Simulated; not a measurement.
# Cu4NiPb2S7, a composed functional: a self-consistent calculation at fixed positions

Program: an electronic-structure code (development build), plane waves with its own PAW datasets. The cell is a known structure type with other elements put in, then strained and with its atoms displaced. It was generated, and needn't be a real material.

## Input

Lengths are in Å, energies in eV and positions fractional. Keys for the starting density, mixing and convergence are left out.

```yaml
crystal:
  lattice:
    - [-0.087754, 5.451933, -0.057582]
    - [5.924359, -2.82136, -0.032406]
    - [1.345877, 0.067024, -8.210031]
  atoms:
    - { symbol: Cu, position: [0.722003, 0.426083, 0.848444] }
    - { symbol: Cu, position: [0.286119, 0.576064, 0.139255] }
    - { symbol: Ni, position: [0.998491, 0.983718, 0.016479] }
    - { symbol: Cu, position: [0.155906, 0.286917, 0.566348] }
    - { symbol: Cu, position: [0.865643, 0.712384, 0.439863] }
    - { symbol: Pb, position: [0.432458, 0.853631, 0.722862] }
    - { symbol: Pb, position: [0.584397, 0.163619, 0.282399] }
    - { symbol: S, position: [0.080809, 0.570992, 0.653632] }
    - { symbol: S, position: [0.504297, 0.430459, 0.34067] }
    - { symbol: S, position: [0.336792, 0.12744, 0.789018] }
    - { symbol: S, position: [0.193964, 0.871258, 0.230477] }
    - { symbol: S, position: [0.624818, 0.741579, 0.918106] }
    - { symbol: S, position: [0.875425, 0.284273, 0.076659] }
    - { symbol: S, position: [0.727828, 0.006677, 0.49989] }
kpoints:
  mp_grid: { grid: [4, 3, 3], shift: [0.5, 0.5, 0.5] }
magnetization:
  spin_polarized: false
scf:
  occupations: { method: fermi_dirac, width: 0.0128 }
  lower_state_search: "off"
hamiltonian:
  pseudopotentials: { kind: paw }
  xc: { exchange: r2scan, correlation: pbe }
basis:
  ecutwfc: 500
```

## Result

- Free energy: -62542.6213 eV per cell, -4467.3301 eV per atom (its zero depends on the PAW datasets)
- Energy extrapolated to zero smearing: -62542.6190 eV per cell
- Valence electrons: 164
- k-points at the start of the run: 18
- Spin: not polarised

Electrons near each atom are the smooth valence density's integral over a sphere (radii in Å: Cu 1.40, Ni 1.38, Pb 1.40, S 1.32). The spheres may overlap, only waves up to 11 Å⁻¹ are summed, and the values aren't ionic charges.

| Atom | Electrons |
|---|---|
| Cu 1 | 18.69 |
| Cu 2 | 18.55 |
| Ni 3 | 17.59 |
| Cu 4 | 18.57 |
| Cu 5 | 18.63 |
| Pb 6 | 12.95 |
| Pb 7 | 13.00 |
| S 8 | 5.76 |
| S 9 | 5.81 |
| S 10 | 5.65 |
| S 11 | 5.67 |
| S 12 | 5.74 |
| S 13 | 5.76 |
| S 14 | 5.82 |

Long-wave Fourier components of the smooth valence density, as its integral over the cell times exp(-iG·r), in electrons:

| h k l | d, Å | Re | Im |
|---|---|---|---|
| 0 0 1 | 8.194 | 1.22 | -0.27 |
| 0 1 0 | 5.790 | -8.66 | 1.14 |
| 0 1 1 | 5.168 | 9.32 | 0.96 |
| 1 -1 0 | 4.999 | 6.90 | -3.14 |
| 1 0 0 | 4.864 | 9.29 | 0.50 |
| 0 1 -1 | 4.386 | -4.81 | 3.30 |
| 1 -1 -1 | 4.375 | -9.04 | 2.99 |
| 1 0 1 | 4.362 | -8.88 | -0.94 |
| 1 -1 1 | 4.168 | -1.01 | -0.69 |
| 0 0 2 | 4.097 | 9.60 | -3.15 |
| 1 0 -1 | 4.024 | 1.92 | 2.54 |
| 0 1 2 | 3.655 | 4.35 | 1.94 |
| 1 0 2 | 3.286 | -7.39 | -3.67 |
| 1 -1 -2 | 3.257 | -7.24 | 5.26 |

This state isn't known to be the ground state.
